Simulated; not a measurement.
# O6SiBaNi, B3LYP: a self-consistent calculation at fixed positions

Program: an electronic-structure code (development build), plane waves with its own PAW datasets. The cell is a crystal's, with a point defect. It was generated, and needn't be a real material.

## Input

Lengths are in Å, energies in eV and positions fractional. Keys for the starting density, mixing and convergence are left out.

```yaml
crystal:
  lattice:
    - [0.117676, 4.059929, 3.906141]
    - [3.98252, 0.059187, 3.96463]
    - [3.967701, 4.103599, 0.074006]
  atoms:
    - { symbol: O, position: [0.768808, 0.238433, 0.229744] }
    - { symbol: O, position: [0.230804, 0.768483, 0.235114] }
    - { symbol: O, position: [0.230817, 0.774217, 0.762325] }
    - { symbol: O, position: [0.776745, 0.219455, 0.768394] }
    - { symbol: O, position: [0.229344, 0.230765, 0.770222] }
    - { symbol: O, position: [0.767139, 0.768715, 0.228542] }
    - { symbol: Si, position: [0.99388, 0.003284, 0.000733] }
    - { symbol: Ba, position: [0.748481, 0.747261, 0.753779] }
    - { symbol: Ni, position: [0.498932, 0.502638, 0.495284] }
kpoints:
  mp_grid: { grid: [2, 2, 2], shift: [0, 0, 0] }
magnetization:
  spin_polarized: false
scf:
  occupations: { method: fermi_dirac }
hamiltonian:
  pseudopotentials: { kind: paw }
  xc: b3lyp
total_charge: -1
basis:
  ecutwfc: 420
```

## Result

The hybrid ran on the mesh above. Its free energy and density were then corrected to a 4×4×4 mesh, by adding the change that a BLYP run showed between the two meshes.

- Free energy: -15856.3250 eV per cell, -1761.8139 eV per atom (its zero depends on the PAW datasets)
- Valence electrons: 69
- k-points at the start of the run: 8
- Spin: not polarised

Electrons near each atom are the smooth valence density's integral over a sphere (radii in Å: O 0.95, Si 1.40, Ba 1.40, Ni 1.38). The spheres may overlap, only waves up to 11 Å⁻¹ are summed, and the values aren't ionic charges.

| Atom | Electrons |
|---|---|
| O 1 | 5.66 |
| O 2 | 5.62 |
| O 3 | 5.63 |
| O 4 | 5.62 |
| O 5 | 5.66 |
| O 6 | 5.66 |
| Si 7 | 5.54 |
| Ba 8 | 7.46 |
| Ni 9 | 17.32 |

Long-wave Fourier components of the smooth valence density, as its integral over the cell times exp(-iG·r), in electrons:

| h k l | d, Å | Re | Im |
|---|---|---|---|
| 1 1 1 | 4.663 | -10.3 | -6.37 |
| 0 1 0 | 4.573 | -9.43 | 6.18 |
| 0 0 1 | 4.545 | -9.69 | 5.46 |
| 1 0 0 | 4.479 | -9.40 | 5.81 |
| 1 0 1 | 4.051 | 21.9 | 1.46 |
| 0 1 1 | 3.914 | 21.7 | 0.66 |
| 1 1 0 | 3.897 | 21.7 | -0.64 |
| 1 1 2 | 2.852 | 8.54 | 0.75 |
| 2 1 1 | 2.813 | 8.53 | 0.27 |
| 1 2 1 | 2.809 | 8.46 | 0.75 |
| 0 1 -1 | 2.804 | 8.60 | -1.44 |
| 1 -1 0 | 2.779 | 8.61 | 0.58 |
| 1 0 -1 | 2.716 | 8.25 | -0.13 |
| 2 1 2 | 2.454 | -12.9 | 1.66 |

This state isn't known to be the ground state.
